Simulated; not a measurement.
# Yb2Rb2O4, PBE: a self-consistent calculation at fixed positions

Program: an electronic-structure code (development build), plane waves with its own PAW datasets. The cell is a known structure type with other elements put in, at an estimated volume. It was generated, and needn't be a real material.

## Input

Lengths are in Å, energies in eV and positions fractional. Keys for the starting density, mixing and convergence are left out.

```yaml
crystal:
  lattice:
    - [0.0, 6.18791838, 0.0]
    - [3.57259797, 0.0, 0.0]
    - [0.0, -2.06263979, 6.4093358]
  atoms:
    - { symbol: Yb, position: [0.0, 0.5, 0.5] }
    - { symbol: Yb, position: [0.5, 0.0, 0.5] }
    - { symbol: Rb, position: [0.0, 0.0, 0.0] }
    - { symbol: Rb, position: [0.5, 0.5, 0.0] }
    - { symbol: O, position: [0.22, 0.0, 0.66] }
    - { symbol: O, position: [0.72, 0.5, 0.66] }
    - { symbol: O, position: [0.28, 0.5, 0.34] }
    - { symbol: O, position: [0.78, 0.0, 0.34] }
kpoints:
  mp_grid: { grid: [3, 5, 3], shift: [0.0, 0.0, 0.5] }
magnetization:
  spin_polarized: true
scf:
  occupations: { method: fermi_dirac }
hamiltonian:
  pseudopotentials: { kind: paw }
  xc: pbe
basis:
  ecutwfc: 420
```

## Result

- Free energy: -36402.9288 eV per cell, -4550.3661 eV per atom (its zero depends on the PAW datasets)
- Energy extrapolated to zero smearing: -36402.7947 eV per cell
- Valence electrons: 90
- k-points at the start of the run: 15
- Spin: collinear
- Total spin moment of the cell: about 2.0 μB

Electrons near each atom are the smooth valence density's integral over a sphere (radii in Å: Yb 1.40, Rb 1.40, O 0.95). The spheres may overlap, only waves up to 11 Å⁻¹ are summed, and the values aren't ionic charges. The spin moments are the program's own, from other spheres that don't overlap.

| Atom | Electrons | Spin moment, μB |
|---|---|---|
| Yb 1 | 22.10 | 0.77 |
| Yb 2 | 22.10 | 0.77 |
| Rb 3 | 7.50 | 0.00 |
| Rb 4 | 7.50 | 0.00 |
| O 5 | 5.64 | 0.10 |
| O 6 | 5.64 | 0.10 |
| O 7 | 5.64 | 0.10 |
| O 8 | 5.64 | 0.10 |

Long-wave Fourier components of the smooth valence density, as the integral over the cell of the density times exp(-iG·r), in electrons:

| h k l | d, Å | Re | Im |
|---|---|---|---|
| 0 0 1 | 6.409 | -41.0 | 0.00 |
| 0 0 2 | 3.205 | 34.7 | 0.00 |
| 1 1 0 | 3.055 | -20.9 | 0.00 |
| 1 -1 0 | 3.055 | -20.9 | 0.00 |
| 2 0 -1 | 3.055 | -20.9 | 0.00 |
| 1 1 -1 | 2.945 | 23.6 | 0.00 |
| 1 -1 -1 | 2.945 | 23.6 | 0.00 |
| 2 0 0 | 2.945 | 23.6 | 0.00 |
| 1 1 1 | 2.602 | 48.7 | 0.00 |
| 1 -1 1 | 2.602 | 48.7 | 0.00 |
| 2 0 -2 | 2.602 | 48.7 | 0.00 |
| 1 1 -2 | 2.411 | -10.1 | 0.00 |
| 1 -1 -2 | 2.411 | -10.1 | 0.00 |
| 2 0 1 | 2.411 | -10.1 | 0.00 |

This state isn't known to be the ground state.
